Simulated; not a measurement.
# Co6Ga4Dy2, r2SCAN +U: a self-consistent calculation at fixed positions

Program: an electronic-structure code (development build), plane waves with its own PAW datasets. The cell is a known structure type with other elements put in, at an estimated volume. It was generated, and needn't be a real material.

## Input

Lengths are in Å, energies in eV and positions fractional. Keys for the starting density, mixing and convergence are left out.

```yaml
crystal:
  lattice:
    - [2.76844127, 4.79507988, 3.4320632]
    - [-2.76844127, 4.79507988, 0.0]
    - [2.76844127, 4.79507988, -3.4320632]
  atoms:
    - { symbol: Co, position: [0.0, 0.5, 0.5], spin: 3.0 }
    - { symbol: Co, position: [0.5, 0.5, 0.0], spin: 3.0 }
    - { symbol: Co, position: [0.0, 0.0, 0.5], spin: 3.0 }
    - { symbol: Co, position: [0.5, 0.0, 0.0], spin: 3.0 }
    - { symbol: Co, position: [0.25, 0.5, 0.75], spin: 3.0 }
    - { symbol: Co, position: [0.75, 0.5, 0.25], spin: 3.0 }
    - { symbol: Ga, position: [0.16665, 0.3334, 0.16665], spin: 0.0 }
    - { symbol: Ga, position: [0.66665, 0.3334, 0.66665], spin: 0.0 }
    - { symbol: Ga, position: [0.3333, 0.6667, 0.3333], spin: 0.0 }
    - { symbol: Ga, position: [0.8333, 0.6667, 0.8333], spin: 0.0 }
    - { symbol: Dy, position: [0.0, 0.0, 0.0], spin: 5.0 }
    - { symbol: Dy, position: [0.5, 0.0, 0.5], spin: 5.0 }
kpoints:
  mp_grid: { grid: [3, 4, 3], shift: [0.5, 0.0, 0.5] }
magnetization:
  spin_polarized: true
scf:
  occupations: { method: methfessel_paxton, width: 0.0104 }
hamiltonian:
  pseudopotentials: { kind: paw }
  xc: r2scan
  hubbard:
    projectors: all-electron-ortho-atomic
    sites:
      - { species: Co, l: d, u_eff: 5.41 }
      - { species: Dy, l: f, u_eff: 2.43 }
basis:
  ecutwfc: 500
```

## Result

- Free energy: -67175.8539 eV per cell, -5597.9878 eV per atom (its zero depends on the PAW datasets)
- Energy extrapolated to zero smearing: -67175.8539 eV per cell
- Valence electrons: 194
- k-points at the start of the run: 14
- Spin: collinear
- Total spin moment of the cell: about 7.4 μB

Electrons near each atom are the smooth valence density's integral over a sphere (radii in Å: Co 1.39, Ga 1.40, Dy 1.40). The spheres may overlap, only waves up to 11 Å⁻¹ are summed, and the values aren't ionic charges. The spin moments are the program's own, from other spheres that don't overlap.

| Atom | Electrons | Spin moment, μB |
|---|---|---|
| Co 1 | 16.82 | -1.82 |
| Co 2 | 16.82 | -1.82 |
| Co 3 | 16.82 | -1.83 |
| Co 4 | 16.82 | -1.83 |
| Co 5 | 16.82 | 1.84 |
| Co 6 | 16.82 | 1.84 |
| Ga 7 | 12.72 | 0.02 |
| Ga 8 | 12.72 | 0.02 |
| Ga 9 | 12.72 | 0.02 |
| Ga 10 | 12.72 | 0.02 |
| Dy 11 | 17.69 | 5.24 |
| Dy 12 | 17.69 | 5.24 |

Long-wave Fourier components of the smooth valence density, as its integral over the cell times exp(-iG·r), in electrons:

| h k l | d, Å | Re | Im |
|---|---|---|---|
| 0 1 0 | 4.795 | -19.8 | 0.01 |
| 1 0 1 | 4.795 | -19.8 | -0.01 |
| 1 1 1 | 4.795 | -19.8 | 0.00 |
| 1 0 -1 | 3.432 | -14.2 | 0.00 |
| 1 1 -1 | 2.791 | 30.4 | 0.01 |
| 1 -1 -1 | 2.791 | 30.4 | -0.01 |
| 2 0 0 | 2.791 | 30.4 | -0.01 |
| 0 0 2 | 2.791 | 30.4 | -0.01 |
| 0 1 2 | 2.791 | 30.3 | 0.00 |
| 2 1 0 | 2.791 | 30.3 | 0.00 |
| 1 -1 1 | 2.768 | 33.9 | 0.02 |
| 1 2 1 | 2.768 | 33.9 | -0.01 |
| 2 1 2 | 2.768 | 33.9 | 0.01 |
| 0 2 0 | 2.397 | 71.0 | 0.01 |

This state isn't known to be the ground state. An open f shell has many self-consistent states, and a run often ends in a higher one.
